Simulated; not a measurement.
# Hg2Sb2O4Cl2, PBEsol: a self-consistent calculation at fixed positions

Program: an electronic-structure code (development build), plane waves with its own PAW datasets. The cell is a known structure type with other elements put in, then strained and with its atoms displaced. It was generated, and needn't be a real material.

## Input

Lengths are in Å, energies in eV and positions fractional. Keys for the starting density, mixing and convergence are left out.

```yaml
crystal:
  lattice:
    - [5.374514, -0.002801, -0.011115]
    - [2.690318, -5.875249, 0.001114]
    - [0.010808, 0.005936, -5.34599]
  atoms:
    - { symbol: Hg, position: [0.401892, 0.234403, 0.745752] }
    - { symbol: Hg, position: [0.605979, 0.77517, 0.230398] }
    - { symbol: Sb, position: [0.089876, 0.835924, 0.754355] }
    - { symbol: Sb, position: [0.930542, 0.147571, 0.262946] }
    - { symbol: O, position: [0.227125, 0.985756, 0.990018] }
    - { symbol: O, position: [0.755384, 0.008116, 0.492514] }
    - { symbol: O, position: [0.76664, 0.013637, 0.995472] }
    - { symbol: O, position: [0.219512, 0.985592, 0.499178] }
    - { symbol: Cl, position: [0.76206, 0.505365, 0.753822] }
    - { symbol: Cl, position: [0.250969, 0.494551, 0.261131] }
kpoints:
  mp_grid: { grid: [4, 3, 4], shift: [0.5, 0.0, 0.0] }
magnetization:
  spin_polarized: false
scf:
  occupations: { method: fermi_dirac, width: 0.0116 }
  lower_state_search: "off"
hamiltonian:
  pseudopotentials: { kind: paw }
  xc: pbesol
basis:
  ecutwfc: 420
```

## Result

- Free energy: -44514.6230 eV per cell, -4451.4623 eV per atom (its zero depends on the PAW datasets)
- Energy extrapolated to zero smearing: -44514.6230 eV per cell
- Valence electrons: 108
- k-points at the start of the run: 24
- Spin: not polarised

Electrons near each atom are the smooth valence density's integral over a sphere (radii in Å: Hg 1.40, Sb 1.40, O 0.95, Cl 1.28). The spheres may overlap, only waves up to 11 Å⁻¹ are summed, and the values aren't ionic charges.

| Atom | Electrons |
|---|---|
| Hg 1 | 18.34 |
| Hg 2 | 18.35 |
| Sb 3 | 13.56 |
| Sb 4 | 13.59 |
| O 5 | 5.75 |
| O 6 | 5.69 |
| O 7 | 5.69 |
| O 8 | 5.79 |
| Cl 9 | 6.12 |
| Cl 10 | 6.12 |

Long-wave Fourier components of the smooth valence density, as its integral over the cell times exp(-iG·r), in electrons:

| h k l | d, Å | Re | Im |
|---|---|---|---|
| 0 1 0 | 5.874 | 28.8 | 0.81 |
| 0 0 1 | 5.346 | 0.70 | 0.37 |
| 1 1 0 | 4.889 | 1.52 | 1.27 |
| 1 0 0 | 4.885 | -2.78 | -0.53 |
| 0 1 -1 | 3.958 | -11.5 | 4.54 |
| 0 1 1 | 3.949 | 11.6 | 1.38 |
| 1 0 1 | 3.615 | 16.8 | 0.49 |
| 1 1 1 | 3.613 | -21.8 | -0.61 |
| 1 1 -1 | 3.603 | 19.3 | -2.38 |
| 1 0 -1 | 3.598 | -19.7 | 1.86 |
| 1 2 0 | 3.167 | 23.7 | -1.04 |
| 1 -1 0 | 3.163 | 14.9 | -0.08 |
| 0 2 0 | 2.937 | -6.18 | 1.12 |
| 1 -1 1 | 2.728 | 42.7 | -1.55 |

This state isn't known to be the ground state.
